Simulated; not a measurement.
# Tb2Cu2Sb3As, a composed functional: a self-consistent calculation at fixed positions

Program: an electronic-structure code (development build), plane waves with its own PAW datasets. The cell is a crystal's, with a point defect. It was generated, and needn't be a real material.

## Input

Lengths are in Å, energies in eV and positions fractional. Keys for the starting density, mixing and convergence are left out.

```yaml
crystal:
  lattice:
    - [4.235694, 0.012695, 0.015592]
    - [0.012695, 4.226877, -0.024266]
    - [0.036223, -0.056373, 9.899224]
  atoms:
    - { symbol: Tb, position: [0.183414, 0.277672, 0.796246] }
    - { symbol: Tb, position: [0.657267, 0.764292, 0.242838] }
    - { symbol: Cu, position: [0.723274, 0.205213, 0.006881] }
    - { symbol: Cu, position: [0.274093, 0.66218, 0.999602] }
    - { symbol: Sb, position: [0.674568, 0.212052, 0.494075] }
    - { symbol: Sb, position: [0.269908, 0.730176, 0.484953] }
    - { symbol: As, position: [0.216868, 0.27549, 0.199607] }
    - { symbol: Sb, position: [0.813436, 0.780908, 0.821568] }
kpoints:
  mp_grid: { grid: [4, 4, 2], shift: [0.0, 0.5, 0.0] }
magnetization:
  spin_polarized: false
scf:
  occupations: { method: fermi_dirac }
  lower_state_search: "off"
hamiltonian:
  pseudopotentials: { kind: paw }
  xc: { exchange: { slater: 0.52, rpbe: 0.48 }, correlation: lda }
basis:
  ecutwfc: 420
```

## Result

- Free energy: -57108.8894 eV per cell, -7138.6112 eV per atom (its zero depends on the PAW datasets)
- Energy extrapolated to zero smearing: -57108.0972 eV per cell
- Valence electrons: 136
- k-points at the start of the run: 16
- Spin: not polarised

Electrons near each atom are the smooth valence density's integral over a sphere (radii in Å: Tb 1.40, Cu 1.40, Sb 1.40, As 1.40). The spheres may overlap, only waves up to 11 Å⁻¹ are summed, and the values aren't ionic charges.

| Atom | Electrons |
|---|---|
| Tb 1 | 17.16 |
| Tb 2 | 16.98 |
| Cu 3 | 18.49 |
| Cu 4 | 18.55 |
| Sb 5 | 13.24 |
| Sb 6 | 13.27 |
| As 7 | 14.06 |
| Sb 8 | 13.44 |

Long-wave Fourier components of the smooth valence density, as its integral over the cell times exp(-iG·r), in electrons:

| h k l | d, Å | Re | Im |
|---|---|---|---|
| 0 0 1 | 9.899 | 25.3 | -4.26 |
| 0 0 2 | 4.949 | 11.8 | 10.8 |
| 1 0 0 | 4.236 | -6.92 | -3.79 |
| 0 1 0 | 4.227 | -3.77 | -2.32 |
| 1 0 1 | 3.905 | 8.82 | 13.6 |
| 0 1 -1 | 3.903 | -11.8 | -4.16 |
| 1 0 -1 | 3.884 | 1.09 | -16.3 |
| 0 1 1 | 3.871 | 0.73 | -4.36 |
| 0 0 3 | 3.300 | -17.8 | 2.96 |
| 0 1 -2 | 3.232 | 6.33 | -1.68 |
| 1 0 2 | 3.230 | -15.1 | 5.80 |
| 1 0 -2 | 3.206 | -8.29 | -3.44 |
| 0 1 2 | 3.196 | -9.77 | -0.29 |
| 1 1 0 | 3.001 | 3.35 | 14.0 |

This state isn't known to be the ground state.
